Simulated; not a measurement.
# Pd3Gd3Co3, PBE: a self-consistent calculation at fixed positions

Program: an electronic-structure code (development build), plane waves with its own PAW datasets. The cell is a known structure type with other elements put in, at an estimated volume. It was generated, and needn't be a real material.

## Input

Lengths are in Å, energies in eV and positions fractional. Keys for the starting density, mixing and convergence are left out.

```yaml
crystal:
  lattice:
    - [7.3298353, 0.0, 0.0]
    - [-3.66491715, 6.34782648, 0.0]
    - [0.0, 0.0, 3.94878825]
  symmetry: { detect: false, time_reversal: true }
  atoms:
    - { symbol: Pd, position: [0.3333, 0.6667, 0.5], spin: 1.0 }
    - { symbol: Pd, position: [0.6667, 0.3333, 0.5], spin: 1.0 }
    - { symbol: Gd, position: [0.41365, 0.0, 0.0], spin: 7.0 }
    - { symbol: Gd, position: [0.58635, 0.58635, 0.0], spin: 7.0 }
    - { symbol: Gd, position: [0.0, 0.41365, 0.0], spin: 7.0 }
    - { symbol: Pd, position: [0.0, 0.0, 0.0], spin: 1.0 }
    - { symbol: Co, position: [0.7574, 0.0, 0.5], spin: 3.0 }
    - { symbol: Co, position: [0.2426, 0.2426, 0.5], spin: 3.0 }
    - { symbol: Co, position: [0.0, 0.7574, 0.5], spin: 3.0 }
kpoints:
  mp_grid: { grid: [3, 3, 5], shift: [0.0, 0.0, 0.5] }
magnetization:
  spin_polarized: true
  magnetic_field: 16.54
scf:
  occupations: { method: fermi_dirac }
  lower_state_search: standard
hamiltonian:
  pseudopotentials: { kind: paw }
  xc: pbe
basis:
  ecutwfc: 420
```

## Result

- Free energy: -64296.0926 eV per cell, -7144.0103 eV per atom (its zero depends on the PAW datasets)
- Energy extrapolated to zero smearing: -64295.8399 eV per cell
- Valence electrons: 159
- k-points at the start of the run: 23
- Spin: collinear
- Total spin moment of the cell: about 16.8 μB

Electrons near each atom are the smooth valence density's integral over a sphere (radii in Å: Pd 1.40, Gd 1.40, Co 1.39). The spheres may overlap, only waves up to 11 Å⁻¹ are summed, and the values aren't ionic charges. The spin moments are the program's own, from other spheres that don't overlap.

| Atom | Electrons | Spin moment, μB |
|---|---|---|
| Pd 1 | 17.35 | -0.04 |
| Pd 2 | 17.35 | -0.04 |
| Gd 3 | 15.72 | 7.04 |
| Gd 4 | 15.72 | 7.04 |
| Gd 5 | 15.72 | 7.04 |
| Pd 6 | 17.36 | -0.19 |
| Co 7 | 16.25 | -1.70 |
| Co 8 | 16.25 | -1.70 |
| Co 9 | 16.25 | -1.70 |

Long-wave Fourier components of the smooth valence density, as its integral over the cell times exp(-iG·r), in electrons:

| h k l | d, Å | Re | Im |
|---|---|---|---|
| 0 1 0 | 6.348 | 6.19 | 0.00 |
| 1 0 0 | 6.348 | 6.19 | 0.00 |
| 1 -1 0 | 6.348 | 6.17 | 0.00 |
| 0 0 1 | 3.949 | -18.4 | 0.00 |
| 1 1 0 | 3.665 | 12.5 | 3.02 |
| 1 -2 0 | 3.665 | 12.5 | 3.02 |
| 2 -1 0 | 3.665 | 12.5 | -3.02 |
| 0 1 1 | 3.353 | 2.75 | 0.00 |
| 0 1 -1 | 3.353 | 2.75 | 0.00 |
| 1 0 1 | 3.353 | 2.75 | 0.00 |
| 1 0 -1 | 3.353 | 2.75 | 0.00 |
| 1 -1 1 | 3.353 | 2.77 | 0.00 |
| 1 -1 -1 | 3.353 | 2.77 | 0.00 |
| 0 2 0 | 3.174 | 8.22 | 0.00 |

This state isn't known to be the ground state.
